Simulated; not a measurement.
# Li2P2H4O4, a composed functional: a self-consistent calculation at fixed positions

Program: an electronic-structure code (development build), plane waves with its own PAW datasets. The cell matches entry 2014097 of the Crystallography Open Database, at 0.977 times its volume per atom.

## Input

Lengths are in Å, energies in eV and positions fractional. Keys for the starting density, mixing and convergence are left out.

```yaml
crystal:
  lattice:
    - [0.0, 5.269941, 0.0]
    - [4.641948, -2.63497, 0.0]
    - [2.034336, 0.0, -6.16606]
  atoms:
    - { symbol: Li, position: [0.2503, 0.0, 0.0] }
    - { symbol: Li, position: [0.7497, 0.0, 0.0] }
    - { symbol: P, position: [0.80832, 0.61664, 0.73192] }
    - { symbol: P, position: [0.19168, 0.38336, 0.26808] }
    - { symbol: H, position: [0.663, 0.692, 0.581] }
    - { symbol: H, position: [0.971, 0.308, 0.419] }
    - { symbol: H, position: [0.337, 0.308, 0.419] }
    - { symbol: H, position: [0.029, 0.692, 0.581] }
    - { symbol: O, position: [0.9156, 0.8312, 0.8565] }
    - { symbol: O, position: [0.0844, 0.1688, 0.1435] }
    - { symbol: O, position: [0.6438, 0.2876, 0.8444] }
    - { symbol: O, position: [0.3562, 0.7124, 0.1556] }
kpoints:
  mp_grid: { grid: [4, 4, 3], shift: [0.0, 0.5, 0.5] }
magnetization:
  spin_polarized: false
scf:
  occupations: { method: gaussian, width: 0.0311 }
  lower_state_search: "off"
hamiltonian:
  pseudopotentials: { kind: paw }
  xc: { exchange: r2scan, correlation: pbesol }
basis:
  ecutwfc: 500
```

## Result

- Free energy: -4285.8144 eV per cell, -357.1512 eV per atom (its zero depends on the PAW datasets)
- Energy extrapolated to zero smearing: -4285.8144 eV per cell
- Valence electrons: 44
- k-points at the start of the run: 16
- Spin: not polarised

Electrons near each atom are the smooth valence density's integral over a sphere (radii in Å: Li 1.40, P 1.39, H 0.66, O 0.95). The spheres may overlap, only waves up to 11 Å⁻¹ are summed, and the values aren't ionic charges.

| Atom | Electrons |
|---|---|
| Li 1 | 3.80 |
| Li 2 | 3.80 |
| P 3 | 8.48 |
| P 4 | 8.48 |
| H 5 | 0.86 |
| H 6 | 0.86 |
| H 7 | 0.86 |
| H 8 | 0.86 |
| O 9 | 6.02 |
| O 10 | 6.02 |
| O 11 | 6.01 |
| O 12 | 6.01 |

Long-wave Fourier components of the smooth valence density, as the integral over the cell of the density times exp(-iG·r), in electrons:

| h k l | d, Å | Re | Im |
|---|---|---|---|
| 0 0 1 | 6.166 | 14.5 | 0.00 |
| 1 -1 0 | 4.523 | 5.56 | 0.00 |
| 1 0 0 | 4.523 | 5.56 | 0.00 |
| 0 1 0 | 4.408 | 1.87 | 0.00 |
| 0 1 1 | 4.275 | 3.96 | 0.00 |
| 1 0 1 | 3.964 | -15.1 | 0.00 |
| 1 -1 -1 | 3.964 | -15.1 | 0.00 |
| 1 -1 1 | 3.396 | 15.6 | 0.00 |
| 1 0 -1 | 3.396 | 15.6 | 0.00 |
| 0 1 -1 | 3.150 | 9.34 | 0.00 |
| 0 0 2 | 3.083 | -3.57 | 0.00 |
| 0 1 2 | 3.007 | 8.65 | 0.00 |
| 1 0 2 | 2.763 | -9.32 | 0.00 |
| 1 -1 -2 | 2.763 | -9.32 | 0.00 |

This state isn't known to be the ground state.
